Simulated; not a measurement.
# C4N8Pb4, a composed functional: a self-consistent calculation at fixed positions

Program: an electronic-structure code (development build), plane waves with its own PAW datasets. The cell is a known structure type with other elements put in, at an estimated volume. It was generated, and needn't be a real material.

## Input

Lengths are in Å, energies in eV and positions fractional. Keys for the starting density, mixing and convergence are left out.

```yaml
crystal:
  lattice:
    - [7.114476, 0.0, 0.0]
    - [0.0, 7.246962, 0.0]
    - [-2.271864, 0.0, 5.29758]
  atoms:
    - { symbol: C, position: [0.2313, 0.1197, 0.4342] }
    - { symbol: C, position: [0.2687, 0.6197, 0.5658] }
    - { symbol: C, position: [0.7687, 0.8803, 0.5658] }
    - { symbol: C, position: [0.7313, 0.3803, 0.4342] }
    - { symbol: "N", position: [0.218, 0.1267, 0.1846] }
    - { symbol: "N", position: [0.282, 0.6267, 0.8154] }
    - { symbol: "N", position: [0.782, 0.8733, 0.8154] }
    - { symbol: "N", position: [0.718, 0.3733, 0.1846] }
    - { symbol: "N", position: [0.2996, 0.122, 0.6536] }
    - { symbol: "N", position: [0.2004, 0.622, 0.3464] }
    - { symbol: "N", position: [0.7004, 0.878, 0.3464] }
    - { symbol: "N", position: [0.7996, 0.378, 0.6536] }
    - { symbol: Pb, position: [0.7578, 0.1338, 0.9949] }
    - { symbol: Pb, position: [0.7422, 0.6338, 0.0051] }
    - { symbol: Pb, position: [0.2422, 0.8662, 0.0051] }
    - { symbol: Pb, position: [0.2578, 0.3662, 0.9949] }
kpoints:
  mp_grid: { grid: [3, 3, 4], shift: [0.0, 0.5, 0.5] }
magnetization:
  spin_polarized: false
scf:
  occupations: { method: fermi_dirac }
  lower_state_search: "off"
hamiltonian:
  pseudopotentials: { kind: paw }
  xc: { exchange: b88, correlation: pbe }
basis:
  ecutwfc: 420
```

## Result

- Free energy: -51875.0668 eV per cell, -3242.1917 eV per atom (its zero depends on the PAW datasets)
- Energy extrapolated to zero smearing: -51875.0572 eV per cell
- Valence electrons: 112
- k-points at the start of the run: 12
- Spin: not polarised

Electrons near each atom are the smooth valence density's integral over a sphere (radii in Å: C 1.06, N 1.02, Pb 1.40). The spheres may overlap, only waves up to 11 Å⁻¹ are summed, and the values aren't ionic charges.

| Atom | Electrons |
|---|---|
| C 1 | 4.99 |
| C 2 | 4.99 |
| C 3 | 4.99 |
| C 4 | 4.99 |
| N 5 | 5.14 |
| N 6 | 5.14 |
| N 7 | 5.14 |
| N 8 | 5.14 |
| N 9 | 5.35 |
| N 10 | 5.35 |
| N 11 | 5.35 |
| N 12 | 5.35 |
| Pb 13 | 12.05 |
| Pb 14 | 12.05 |
| Pb 15 | 12.05 |
| Pb 16 | 12.05 |

Long-wave Fourier components of the smooth valence density, as its integral over the cell times exp(-iG·r), in electrons:

| h k l | d, Å | Re | Im |
|---|---|---|---|
| 0 0 1 | 5.298 | 29.2 | 0.00 |
| 1 1 0 | 4.855 | 1.00 | 0.00 |
| 1 -1 0 | 4.855 | 1.00 | 0.00 |
| 0 1 1 | 4.277 | -3.71 | 0.00 |
| 0 1 -1 | 4.277 | 3.71 | 0.00 |
| 1 1 -1 | 4.252 | 8.83 | 0.00 |
| 1 -1 -1 | 4.252 | 8.83 | 0.00 |
| 0 2 0 | 3.623 | -2.94 | 0.00 |
| 2 0 -1 | 3.457 | -9.65 | 0.00 |
| 2 0 0 | 3.269 | -67.0 | 0.00 |
| 1 2 0 | 3.169 | -5.50 | 0.00 |
| 1 -2 0 | 3.169 | 5.50 | 0.00 |
| 1 1 1 | 3.149 | -1.22 | 0.00 |
| 1 -1 1 | 3.149 | -1.22 | 0.00 |

This state isn't known to be the ground state.
